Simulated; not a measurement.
# RbAlF4, B3LYP: a self-consistent calculation at fixed positions

Program: an electronic-structure code (development build), plane waves with its own PAW datasets. The cell is strained, with displaced atoms. It was generated, and needn't be a real material.

## Input

Lengths are in Å, energies in eV and positions fractional. Keys for the starting density, mixing and convergence are left out.

```yaml
crystal:
  lattice:
    - [3.739937, -0.017609, 0.053225]
    - [-0.017609, 3.688477, 0.011884]
    - [0.09174, 0.020483, 6.39557]
  atoms:
    - { symbol: Rb, position: [0.487239, 0.477626, 0.486313] }
    - { symbol: Al, position: [0.025984, 0.006654, 0.001972] }
    - { symbol: F, position: [0.500331, 0.994216, 0.00515] }
    - { symbol: F, position: [0.008216, 0.482331, 0.004987] }
    - { symbol: F, position: [0.986763, 0.993149, 0.265295] }
    - { symbol: F, position: [0.984394, 0.008117, 0.73372] }
kpoints:
  mp_grid: { grid: [3, 3, 2], shift: [0, 0, 0] }
magnetization:
  spin_polarized: false
scf:
  occupations: { method: fermi_dirac }
hamiltonian:
  pseudopotentials: { kind: paw }
  xc: b3lyp
basis:
  ecutwfc: 420
```

## Result

The hybrid ran on the mesh above. Its free energy and density were then corrected to a 5×5×3 mesh, by adding the change that a BLYP run showed between the two meshes.

- Free energy: -7073.5526 eV per cell, -1178.9254 eV per atom (its zero depends on the PAW datasets)
- Valence electrons: 40
- k-points at the start of the run: 10
- Spin: not polarised

Electrons near each atom are the smooth valence density's integral over a sphere (radii in Å: Rb 1.40, Al 1.40, F 0.96). The spheres may overlap, only waves up to 11 Å⁻¹ are summed, and the values aren't ionic charges.

| Atom | Electrons |
|---|---|
| Rb 1 | 7.44 |
| Al 2 | 5.00 |
| F 3 | 6.83 |
| F 4 | 6.85 |
| F 5 | 6.83 |
| F 6 | 6.81 |

Long-wave Fourier components of the smooth valence density, as its integral over the cell times exp(-iG·r), in electrons:

| h k l | d, Å | Re | Im |
|---|---|---|---|
| 0 0 1 | 6.394 | 6.75 | -1.07 |
| 1 0 0 | 3.739 | 7.69 | 0.24 |
| 0 1 0 | 3.688 | 7.79 | -1.28 |
| 1 0 1 | 3.268 | 3.80 | 0.26 |
| 0 1 1 | 3.204 | 4.29 | 0.53 |
| 0 0 2 | 3.197 | 5.02 | -0.04 |
| 1 0 -1 | 3.188 | 3.90 | -0.49 |
| 0 1 -1 | 3.186 | 3.31 | -0.20 |
| 1 -1 0 | 2.638 | 3.70 | 1.76 |
| 1 1 0 | 2.613 | 3.51 | 1.06 |
| 1 0 2 | 2.465 | -12.5 | -1.98 |
| 1 -1 1 | 2.452 | -14.1 | 1.04 |
| 1 1 1 | 2.440 | -13.1 | -1.19 |
| 1 -1 -1 | 2.426 | -12.9 | 1.06 |

This state isn't known to be the ground state.
